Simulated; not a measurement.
# O3ZrCr, r2SCAN with spin-orbit coupling: a self-consistent calculation at fixed positions

Program: an electronic-structure code (development build), plane waves with its own PAW datasets. The cell is a known structure type with other elements put in, then strained and with its atoms displaced. It was generated, and needn't be a real material.

## Input

Lengths are in Å, energies in eV and positions fractional. Keys for the starting density, mixing and convergence are left out.

```yaml
crystal:
  lattice:
    - [3.537161, -0.115185, -0.048497]
    - [-0.115185, 3.598061, -0.037829]
    - [-0.048497, -0.037829, 3.700622]
  atoms:
    - { symbol: O, position: [0.565797, 0.529, 0.008334] }
    - { symbol: O, position: [0.024379, 0.468571, 0.499257] }
    - { symbol: O, position: [0.4728, 0.927444, 0.52433] }
    - { symbol: Zr, position: [0.041513, 0.991012, 0.01975] }
    - { symbol: Cr, position: [0.482441, 0.500346, 0.494471], spin: 3, spin_axis: [0.99938, -0.03254, -0.0137] }
kpoints:
  mp_grid: { grid: [5, 5, 5], shift: [0.0, 0.5, 0.5] }
magnetization:
  noncollinear: true
  spin_orbit: true
scf:
  occupations: { method: fermi_dirac }
hamiltonian:
  pseudopotentials: { kind: paw_fr }
  xc: r2scan
basis:
  ecutwfc: 500
```

## Result

- Free energy: -9277.9184 eV per cell, -1855.5837 eV per atom (its zero depends on the PAW datasets)
- Energy extrapolated to zero smearing: -9277.8967 eV per cell
- Valence electrons: 44
- k-points at the start of the run: 125
- Spin: spinor wavefunctions
- Total spin moment of the cell: about (2.4, -0.1, 0.0) μB

Electrons near each atom are the smooth valence density's integral over a sphere (radii in Å: O 0.95, Zr 1.40, Cr 1.40). The spheres may overlap, only waves up to 11 Å⁻¹ are summed, and the values aren't ionic charges. The spin moments are the program's own, under a smooth weight round each atom that overlaps its neighbours', so an atom can show some of a neighbour's spin and they needn't add up to the total.

| Atom | Electrons | Spin moment (x, y, z), μB |
|---|---|---|
| O 1 | 5.86 | 0.32, -0.01, 0.00 |
| O 2 | 6.00 | 0.52, -0.02, -0.01 |
| O 3 | 6.07 | 0.51, -0.02, -0.01 |
| Zr 4 | 9.87 | -0.06, 0.00, 0.00 |
| Cr 5 | 17.03 | 2.09, -0.07, -0.03 |

Long-wave Fourier components of the smooth valence density, as its integral over the cell times exp(-iG·r), in electrons:

| h k l | d, Å | Re | Im |
|---|---|---|---|
| 0 0 1 | 3.699 | -8.31 | -0.80 |
| 0 1 0 | 3.592 | -8.64 | 2.51 |
| 1 0 0 | 3.531 | -8.04 | -2.54 |
| 0 1 -1 | 2.606 | 9.98 | -0.44 |
| 1 -1 0 | 2.604 | 9.30 | 1.04 |
| 1 0 -1 | 2.590 | 9.31 | 3.37 |
| 0 1 1 | 2.549 | 9.34 | 0.51 |
| 1 0 1 | 2.519 | 9.01 | 1.91 |
| 1 1 0 | 2.440 | 8.55 | -4.67 |
| 1 -1 -1 | 2.134 | 6.10 | -3.47 |
| 1 -1 1 | 2.125 | 5.49 | -6.08 |
| 1 1 -1 | 2.070 | 4.69 | -0.04 |
| 1 1 1 | 2.005 | 4.64 | -2.27 |
| 0 0 2 | 1.849 | 16.8 | -1.33 |

This state isn't known to be the ground state.
